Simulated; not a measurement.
# SiHg4P3, r2SCANh: a self-consistent calculation at fixed positions

Program: an electronic-structure code (development build), plane waves with its own PAW datasets. The cell is a known structure type with other elements put in, at an estimated volume. It was generated, and needn't be a real material.

## Input

Lengths are in Å, energies in eV and positions fractional. Keys for the starting density, mixing and convergence are left out.

```yaml
crystal:
  lattice:
    - [4.31731, 0.0, 0.0]
    - [0.0, 4.31731, 0.0]
    - [0.0, 0.0, 7.915192]
  atoms:
    - { symbol: Si, position: [0.0, 0.0, 0.5] }
    - { symbol: Hg, position: [0.5, 0.0, 0.17411] }
    - { symbol: Hg, position: [0.0, 0.5, 0.17411] }
    - { symbol: Hg, position: [0.5, 0.0, 0.82589] }
    - { symbol: Hg, position: [0.0, 0.5, 0.82589] }
    - { symbol: P, position: [0.0, 0.0, 0.0] }
    - { symbol: P, position: [0.5, 0.5, 0.3508] }
    - { symbol: P, position: [0.5, 0.5, 0.6492] }
kpoints:
  mp_grid: { grid: [3, 3, 1], shift: [0, 0, 0] }
magnetization:
  spin_polarized: false
scf:
  occupations: { method: methfessel_paxton, width: 0.0701 }
hamiltonian:
  pseudopotentials: { kind: paw }
  xc: r2scanh
basis:
  ecutwfc: 500
```

## Result

The hybrid ran on the mesh above. Its free energy and density were then corrected to a 4×4×3 mesh, by adding the change that an r2SCAN run showed between the two meshes.

- Free energy: -58214.8386 eV per cell, -7276.8548 eV per atom (its zero depends on the PAW datasets)
- Valence electrons: 99
- k-points at the start of the run: 3
- Spin: not polarised

Electrons near each atom are the smooth valence density's integral over a sphere (radii in Å: Si 1.40, Hg 1.40, P 1.39). The spheres may overlap, only waves up to 11 Å⁻¹ are summed, and the values aren't ionic charges.

| Atom | Electrons |
|---|---|
| Si 1 | 2.63 |
| Hg 2 | 18.88 |
| Hg 3 | 18.88 |
| Hg 4 | 18.88 |
| Hg 5 | 18.88 |
| P 6 | 4.97 |
| P 7 | 4.61 |
| P 8 | 4.61 |

Long-wave Fourier components of the smooth valence density, as its integral over the cell times exp(-iG·r), in electrons:

| h k l | d, Å | Re | Im |
|---|---|---|---|
| 0 0 1 | 7.915 | 29.9 | 0.00 |
| 0 1 0 | 4.317 | -0.96 | 0.00 |
| 1 0 0 | 4.317 | -0.96 | 0.00 |
| 0 0 2 | 3.958 | -31.9 | 0.00 |
| 0 1 1 | 3.790 | 4.09 | 0.00 |
| 0 1 -1 | 3.790 | 4.09 | 0.00 |
| 1 0 1 | 3.790 | 4.09 | 0.00 |
| 1 0 -1 | 3.790 | 4.09 | 0.00 |
| 1 1 0 | 3.053 | -44.3 | 0.00 |
| 1 -1 0 | 3.053 | -44.3 | 0.00 |
| 0 1 2 | 2.917 | 3.50 | 0.00 |
| 0 1 -2 | 2.917 | 3.50 | 0.00 |
| 1 0 2 | 2.917 | 3.50 | 0.00 |
| 1 0 -2 | 2.917 | 3.50 | 0.00 |

This state isn't known to be the ground state.
